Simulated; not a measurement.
# Ga4Pb2Tm, r2SCAN +U: a self-consistent calculation at fixed positions

Program: an electronic-structure code (development build), plane waves with its own PAW datasets. The cell is a known structure type with other elements put in, then strained and with its atoms displaced. It was generated, and needn't be a real material.

## Input

Lengths are in Å, energies in eV and positions fractional. Keys for the starting density, mixing and convergence are left out.

```yaml
crystal:
  lattice:
    - [-0.019338, 0.000265, 5.712512]
    - [3.46289, -3.479747, 2.84424]
    - [3.4965, 3.494019, -2.867947]
  atoms:
    - { symbol: Ga, position: [0.306044, 0.991469, 0.58935] }
    - { symbol: Ga, position: [0.297442, 0.421285, 0.99261] }
    - { symbol: Ga, position: [0.684829, 0.99478, 0.402553] }
    - { symbol: Ga, position: [0.754658, 0.584909, 0.071228] }
    - { symbol: Pb, position: [0.718017, 0.501281, 0.491028] }
    - { symbol: Pb, position: [0.219905, 0.505921, 0.518486] }
    - { symbol: Tm, position: [0.031774, 0.94117, 0.008297] }
kpoints:
  mp_grid: { grid: [4, 4, 4], shift: [0.5, 0.5, 0.5] }
magnetization:
  spin_polarized: true
scf:
  occupations: { method: gaussian, width: 0.0892 }
hamiltonian:
  pseudopotentials: { kind: paw }
  xc: r2scan
  hubbard:
    projectors: all-electron-ortho-atomic
    sites: [{ species: Tm, l: f, u_eff: 3.42 }]
basis:
  ecutwfc: 500
```

## Result

- Free energy: -51922.0585 eV per cell, -7417.4369 eV per atom (its zero depends on the PAW datasets)
- Energy extrapolated to zero smearing: -51922.0475 eV per cell
- Valence electrons: 103
- k-points at the start of the run: 32
- Spin: collinear
- Total spin moment of the cell: about 1.4 μB

Electrons near each atom are the smooth valence density's integral over a sphere (radii in Å: Ga 1.40, Pb 1.40, Tm 1.40). The spheres may overlap, only waves up to 11 Å⁻¹ are summed, and the values aren't ionic charges. The spin moments are the program's own, from other spheres that don't overlap.

| Atom | Electrons | Spin moment, μB |
|---|---|---|
| Ga 1 | 12.05 | 0.00 |
| Ga 2 | 12.18 | 0.00 |
| Ga 3 | 12.11 | -0.01 |
| Ga 4 | 12.22 | -0.01 |
| Pb 5 | 12.32 | 0.00 |
| Pb 6 | 12.38 | 0.00 |
| Tm 7 | 20.87 | 1.47 |

Eigenvalues of the Hubbard occupation matrices (spin up; spin down):

- Tm 7 4f: 1.00 1.00 1.00 1.00 1.00 1.00 1.00; 0.00 0.55 0.99 1.00 1.00 1.00 1.00

Long-wave Fourier components of the smooth valence density, as its integral over the cell times exp(-iG·r), in electrons:

| h k l | d, Å | Re | Im |
|---|---|---|---|
| 0 0 1 | 4.936 | 0.55 | -5.15 |
| 0 1 0 | 4.916 | -0.59 | 8.86 |
| 1 0 -1 | 4.430 | 4.54 | -3.45 |
| 1 0 0 | 4.419 | 7.40 | -3.51 |
| 1 1 -1 | 4.419 | 12.1 | 4.14 |
| 1 1 0 | 4.401 | 3.23 | 4.15 |
| 0 1 -1 | 3.487 | -2.25 | 3.45 |
| 0 1 1 | 3.480 | 2.90 | 6.41 |
| 2 1 -1 | 2.856 | 37.2 | -6.42 |
| 1 0 -2 | 2.744 | 19.3 | -3.52 |
| 1 1 -2 | 2.743 | 26.7 | 4.28 |
| 1 -1 -1 | 2.737 | 24.1 | -6.17 |
| 1 -1 0 | 2.737 | 16.0 | -9.43 |
| 1 0 1 | 2.737 | 31.5 | -3.45 |

This state isn't known to be the ground state. An open f shell has many self-consistent states, and a run often ends in a higher one.
